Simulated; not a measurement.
# PbCrO3, PBEsol: a self-consistent calculation at fixed positions

Program: an electronic-structure code (development build), plane waves with its own PAW datasets. The cell is a known structure type with other elements put in, at an estimated volume. It was generated, and needn't be a real material.

## Input

Lengths are in Å, energies in eV and positions fractional. Keys for the starting density, mixing and convergence are left out.

```yaml
crystal:
  lattice:
    - [3.8698106, 0.0, 0.0]
    - [0.0, 3.8698106, 0.0]
    - [0.0, 0.0, 3.96460616]
  atoms:
    - { symbol: Pb, position: [0.0, 0.0, 0.0] }
    - { symbol: Cr, position: [0.5, 0.5, 0.525] }
    - { symbol: O, position: [0.5, 0.5, 0.072] }
    - { symbol: O, position: [0.5, 0.0, 0.572] }
    - { symbol: O, position: [0.0, 0.5, 0.572] }
kpoints:
  mp_grid: { grid: [5, 5, 5], shift: [0.0, 0.0, 0.0] }
magnetization:
  spin_polarized: false
scf:
  occupations: { method: fermi_dirac }
  lower_state_search: "off"
hamiltonian:
  pseudopotentials: { kind: paw }
  xc: pbesol
basis:
  ecutwfc: 420
```

## Result

- Free energy: -16786.5326 eV per cell, -3357.3065 eV per atom (its zero depends on the PAW datasets)
- Energy extrapolated to zero smearing: -16786.4764 eV per cell
- Valence electrons: 46
- k-points at the start of the run: 18
- Spin: not polarised

Electrons near each atom are the smooth valence density's integral over a sphere (radii in Å: Pb 1.40, Cr 1.40, O 0.95). The spheres may overlap, only waves up to 11 Å⁻¹ are summed, and the values aren't ionic charges.

| Atom | Electrons |
|---|---|
| Pb 1 | 11.82 |
| Cr 2 | 14.50 |
| O 3 | 5.63 |
| O 4 | 5.64 |
| O 5 | 5.64 |

Long-wave Fourier components of the smooth valence density, as the integral over the cell of the density times exp(-iG·r), in electrons:

| h k l | d, Å | Re | Im |
|---|---|---|---|
| 0 0 1 | 3.965 | -5.81 | 3.86 |
| 0 1 0 | 3.870 | -6.41 | 0.00 |
| 1 0 0 | 3.870 | -6.41 | 0.00 |
| 0 1 1 | 2.769 | 11.7 | 0.48 |
| 0 1 -1 | 2.769 | 11.7 | -0.48 |
| 1 0 1 | 2.769 | 11.7 | 0.48 |
| 1 0 -1 | 2.769 | 11.7 | -0.48 |
| 1 1 0 | 2.736 | 11.2 | 0.00 |
| 1 -1 0 | 2.736 | 11.2 | 0.00 |
| 1 1 1 | 2.252 | 7.29 | -3.45 |
| 1 1 -1 | 2.252 | 7.29 | 3.45 |
| 1 -1 1 | 2.252 | 7.29 | -3.45 |
| 1 -1 -1 | 2.252 | 7.29 | 3.45 |
| 0 0 2 | 1.982 | 15.8 | -8.98 |

This state isn't known to be the ground state. Spin polarisation was switched off, and a magnetic state may lie much lower.
